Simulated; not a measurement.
# P2Ni2Eu, PBE: a self-consistent calculation at fixed positions

Program: an electronic-structure code (development build), plane waves with its own PAW datasets. The cell matches entry 1527591 of the Crystallography Open Database, at 1.030 times its volume per atom.

## Input

Lengths are in Å, energies in eV and positions fractional. Keys for the starting density, mixing and convergence are left out.

```yaml
crystal:
  lattice:
    - [0.0, 3.977529, 0.0]
    - [3.977529, 0.0, 0.0]
    - [1.988764, 1.988764, -4.782024]
  atoms:
    - { symbol: P, position: [0.3748, 0.3748, 0.2504] }
    - { symbol: P, position: [0.6252, 0.6252, 0.7496] }
    - { symbol: Ni, position: [0.75, 0.25, 0.5] }
    - { symbol: Ni, position: [0.25, 0.75, 0.5] }
    - { symbol: Eu, position: [0.0, 0.0, 0.0] }
kpoints:
  mp_grid: { grid: [5, 5, 4], shift: [0.0, 0.0, 0.5] }
magnetization:
  spin_polarized: false
scf:
  occupations: { method: fermi_dirac }
  lower_state_search: "off"
hamiltonian:
  pseudopotentials: { kind: paw }
  xc: pbe
basis:
  ecutwfc: 420
```

## Result

- Free energy: -21955.7513 eV per cell, -4391.1503 eV per atom (its zero depends on the PAW datasets)
- Energy extrapolated to zero smearing: -21955.3300 eV per cell
- Valence electrons: 63
- k-points at the start of the run: 30
- Spin: not polarised

Electrons near each atom are the smooth valence density's integral over a sphere (radii in Å: P 1.39, Ni 1.38, Eu 1.40). The spheres may overlap, only waves up to 11 Å⁻¹ are summed, and the values aren't ionic charges.

| Atom | Electrons |
|---|---|
| P 1 | 4.85 |
| P 2 | 4.85 |
| Ni 3 | 17.94 |
| Ni 4 | 17.94 |
| Eu 5 | 14.84 |

Long-wave Fourier components of the smooth valence density, as its integral over the cell times exp(-iG·r), in electrons:

| h k l | d, Å | Re | Im |
|---|---|---|---|
| 0 0 1 | 4.782 | -18.8 | 0.00 |
| 0 1 0 | 3.673 | 7.74 | 0.00 |
| 0 1 1 | 3.673 | 7.74 | 0.00 |
| 1 0 0 | 3.673 | 7.74 | 0.00 |
| 1 0 1 | 3.673 | 7.74 | 0.00 |
| 1 1 1 | 2.812 | -14.4 | 0.00 |
| 1 -1 0 | 2.812 | -14.4 | 0.00 |
| 0 1 -1 | 2.488 | 9.41 | 0.00 |
| 1 0 -1 | 2.488 | 9.41 | 0.00 |
| 0 1 2 | 2.488 | 9.41 | 0.00 |
| 1 0 2 | 2.488 | 9.41 | 0.00 |
| 1 1 0 | 2.424 | 31.8 | 0.00 |
| 1 1 2 | 2.424 | 31.8 | 0.00 |
| 1 -1 1 | 2.424 | 31.8 | 0.00 |

This state isn't known to be the ground state.
